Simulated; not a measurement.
# Na2Ag, PBE: a self-consistent calculation at fixed positions

Program: an electronic-structure code (development build), plane waves with its own PAW datasets. The cell is a known structure type with other elements put in, at an estimated volume. It was generated, and needn't be a real material.

## Input

Lengths are in Å, energies in eV and positions fractional. Keys for the starting density, mixing and convergence are left out.

```yaml
crystal:
  lattice:
    - [4.373977, 0.0, 0.0]
    - [-2.186988, 3.787979, 0.0]
    - [0.0, 0.0, 3.831507]
  atoms:
    - { symbol: Na, position: [0.3333, 0.6667, 0.5] }
    - { symbol: Na, position: [0.6666, 0.3333, 0.5] }
    - { symbol: Ag, position: [0.0, 0.0, 0.0] }
kpoints:
  mp_grid: { grid: [5, 5, 5], shift: [0.0, 0.0, 0.5] }
magnetization:
  spin_polarized: false
scf:
  occupations: { method: fermi_dirac }
  lower_state_search: "off"
hamiltonian:
  pseudopotentials: { kind: paw }
  xc: pbe
basis:
  ecutwfc: 420
```

## Result

- Free energy: -10562.6110 eV per cell, -3520.8703 eV per atom (its zero depends on the PAW datasets)
- Energy extrapolated to zero smearing: -10562.5984 eV per cell
- Valence electrons: 37
- k-points at the start of the run: 27
- Spin: not polarised

Electrons near each atom are the smooth valence density's integral over a sphere (radii in Å: Na 1.40, Ag 1.40). The spheres may overlap, only waves up to 11 Å⁻¹ are summed, and the values aren't ionic charges.

| Atom | Electrons |
|---|---|
| Na 1 | 8.38 |
| Na 2 | 8.38 |
| Ag 3 | 17.99 |

Long-wave Fourier components of the smooth valence density, as its integral over the cell times exp(-iG·r), in electrons:

| h k l | d, Å | Re | Im |
|---|---|---|---|
| 0 0 1 | 3.832 | 0.22 | 0.00 |
| 0 1 0 | 3.788 | 7.38 | 0.00 |
| 1 -1 0 | 3.788 | 7.38 | 0.00 |
| 1 0 0 | 3.788 | 7.38 | 0.00 |
| 0 1 1 | 2.694 | 17.8 | 0.00 |
| 0 1 -1 | 2.694 | 17.8 | 0.00 |
| 1 0 1 | 2.694 | 17.8 | 0.00 |
| 1 0 -1 | 2.694 | 17.8 | 0.00 |
| 1 -1 1 | 2.694 | 17.8 | 0.00 |
| 1 -1 -1 | 2.694 | 17.8 | 0.00 |
| 1 -2 0 | 2.187 | 20.7 | 0.00 |
| 1 1 0 | 2.187 | 20.7 | 0.00 |
| 2 -1 0 | 2.187 | 20.7 | 0.01 |
| 0 0 2 | 1.916 | 18.2 | 0.00 |

This state isn't known to be the ground state.
